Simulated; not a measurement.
# O6Cr2, PBEsol with spin-orbit coupling: a self-consistent calculation at fixed positions

Program: an electronic-structure code (development build), plane waves with its own PAW datasets. The cell matches entry 1535017 of the Crystallography Open Database, at 1.000 times its volume per atom.

## Input

Lengths are in Å, energies in eV and positions fractional. Keys for the starting density, mixing and convergence are left out.

```yaml
crystal:
  lattice:
    - [2.3945, 4.2785, 0.0]
    - [2.3945, -4.2785, 0.0]
    - [0.0, 0.0, -5.743]
  atoms:
    - { symbol: O, position: [0.142, 0.458, 0.75] }
    - { symbol: O, position: [0.458, 0.142, 0.25] }
    - { symbol: Cr, position: [0.9, 0.1, 0.75], spin: 3, spin_axis: [0.0, 0.0, -1.0] }
    - { symbol: Cr, position: [0.1, 0.9, 0.25], spin: 3, spin_axis: [0.0, 0.0, -1.0] }
    - { symbol: O, position: [0.883, 0.883, 0.0] }
    - { symbol: O, position: [0.883, 0.883, 0.5] }
    - { symbol: O, position: [0.658, 0.208, 0.75] }
    - { symbol: O, position: [0.208, 0.658, 0.25] }
kpoints:
  mp_grid: { grid: [4, 4, 3], shift: [0.0, 0.0, 0.0] }
magnetization:
  noncollinear: true
  spin_orbit: true
scf:
  occupations: { method: fermi_dirac }
hamiltonian:
  pseudopotentials: { kind: paw_fr }
  xc: pbesol
basis:
  ecutwfc: 420
```

## Result

- Free energy: -10058.3555 eV per cell, -1257.2944 eV per atom (its zero depends on the PAW datasets)
- Energy extrapolated to zero smearing: -10058.3551 eV per cell
- Valence electrons: 64
- k-points at the start of the run: 20
- Spin: spinor wavefunctions, with every site's spin moment under 0.01 μB

Electrons near each atom are the smooth valence density's integral over a sphere (radii in Å: O 0.95, Cr 1.40). The spheres may overlap, only waves up to 11 Å⁻¹ are summed, and the values aren't ionic charges.

| Atom | Electrons |
|---|---|
| O 1 | 5.75 |
| O 2 | 5.75 |
| Cr 3 | 17.07 |
| Cr 4 | 17.07 |
| O 5 | 5.71 |
| O 6 | 5.71 |
| O 7 | 5.73 |
| O 8 | 5.73 |

Long-wave Fourier components of the smooth valence density, as its integral over the cell times exp(-iG·r), in electrons:

| h k l | d, Å | Re | Im |
|---|---|---|---|
| 1 -1 0 | 4.279 | 3.16 | 0.00 |
| 0 1 0 | 4.179 | 21.9 | 0.94 |
| 1 0 0 | 4.179 | 21.9 | 0.94 |
| 1 -1 1 | 3.431 | -24.5 | 0.00 |
| 1 -1 -1 | 3.431 | 24.5 | 0.00 |
| 0 1 1 | 3.379 | 17.6 | -3.70 |
| 0 1 -1 | 3.379 | -17.6 | 3.70 |
| 1 0 1 | 3.379 | -17.6 | 3.70 |
| 1 0 -1 | 3.379 | 17.6 | -3.70 |
| 0 0 2 | 2.872 | -26.2 | 0.00 |
| 1 -2 0 | 2.451 | 5.88 | -13.4 |
| 2 -1 0 | 2.451 | 5.88 | 13.4 |
| 1 1 0 | 2.394 | 15.3 | 17.1 |
| 1 -1 2 | 2.384 | 12.6 | 0.00 |

This state isn't known to be the ground state.
